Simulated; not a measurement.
# LiGaHSi, a composed functional: a self-consistent calculation at fixed positions

Program: an electronic-structure code (development build), plane waves with its own PAW datasets. The cell is a known structure type with other elements put in, then strained and with its atoms displaced. It was generated, and needn't be a real material.

## Input

Lengths are in Å, energies in eV and positions fractional. Keys for the starting density, mixing and convergence are left out.

```yaml
crystal:
  lattice:
    - [1.919755, 3.293345, 0.066974]
    - [-1.799998, 3.224203, 0.113765]
    - [-0.055889, 0.124641, 4.383072]
  atoms:
    - { symbol: Li, position: [0.00964, 0.992629, 0.008788] }
    - { symbol: Ga, position: [0.649844, 0.691026, 0.559341] }
    - { symbol: H, position: [0.676294, 0.643055, 0.892749] }
    - { symbol: Si, position: [0.296648, 0.35781, 0.451987] }
kpoints:
  mp_grid: { grid: [3, 3, 3], shift: [0, 0, 0] }
magnetization:
  spin_polarized: false
scf:
  occupations: { method: gaussian, width: 0.2211 }
hamiltonian:
  pseudopotentials: { kind: paw }
  xc: { preset: r2scan0, exx: 0.368 }
basis:
  ecutwfc: 500
```

## Result

The hybrid ran on the mesh above. Its free energy and density were then corrected to a 6×6×4 mesh, by adding the change that an r2SCAN run showed between the two meshes.

- Free energy: -4646.8316 eV per cell, -1161.7079 eV per atom (its zero depends on the PAW datasets)
- Valence electrons: 21
- k-points at the start of the run: 14
- Spin: not polarised

Electrons near each atom are the smooth valence density's integral over a sphere (radii in Å: Li 1.40, Ga 1.40, H 0.66, Si 1.40). The spheres may overlap, only waves up to 11 Å⁻¹ are summed, and the values aren't ionic charges.

| Atom | Electrons |
|---|---|
| Li 1 | 2.56 |
| Ga 2 | 13.00 |
| H 3 | 0.72 |
| Si 4 | 3.72 |

Long-wave Fourier components of the smooth valence density, as its integral over the cell times exp(-iG·r), in electrons:

| h k l | d, Å | Re | Im |
|---|---|---|---|
| 0 0 1 | 4.377 | -9.33 | 3.64 |
| 1 0 0 | 3.282 | -4.48 | 6.96 |
| 1 1 0 | 3.253 | -4.37 | -7.62 |
| 0 1 0 | 3.176 | -2.81 | 8.45 |
| 1 1 1 | 2.685 | 9.38 | 3.80 |
| 0 1 1 | 2.635 | 1.31 | -7.71 |
| 1 0 1 | 2.632 | 3.25 | -7.45 |
| 1 0 -1 | 2.619 | 9.26 | -3.36 |
| 1 1 -1 | 2.543 | 2.94 | 7.35 |
| 0 1 -1 | 2.511 | 7.57 | -4.95 |
| 0 0 2 | 2.188 | 7.44 | -4.56 |
| 2 1 0 | 1.905 | 8.36 | 0.25 |
| 1 1 2 | 1.865 | -4.55 | -2.06 |
| 1 -1 0 | 1.858 | 7.89 | 1.35 |

This state isn't known to be the ground state.
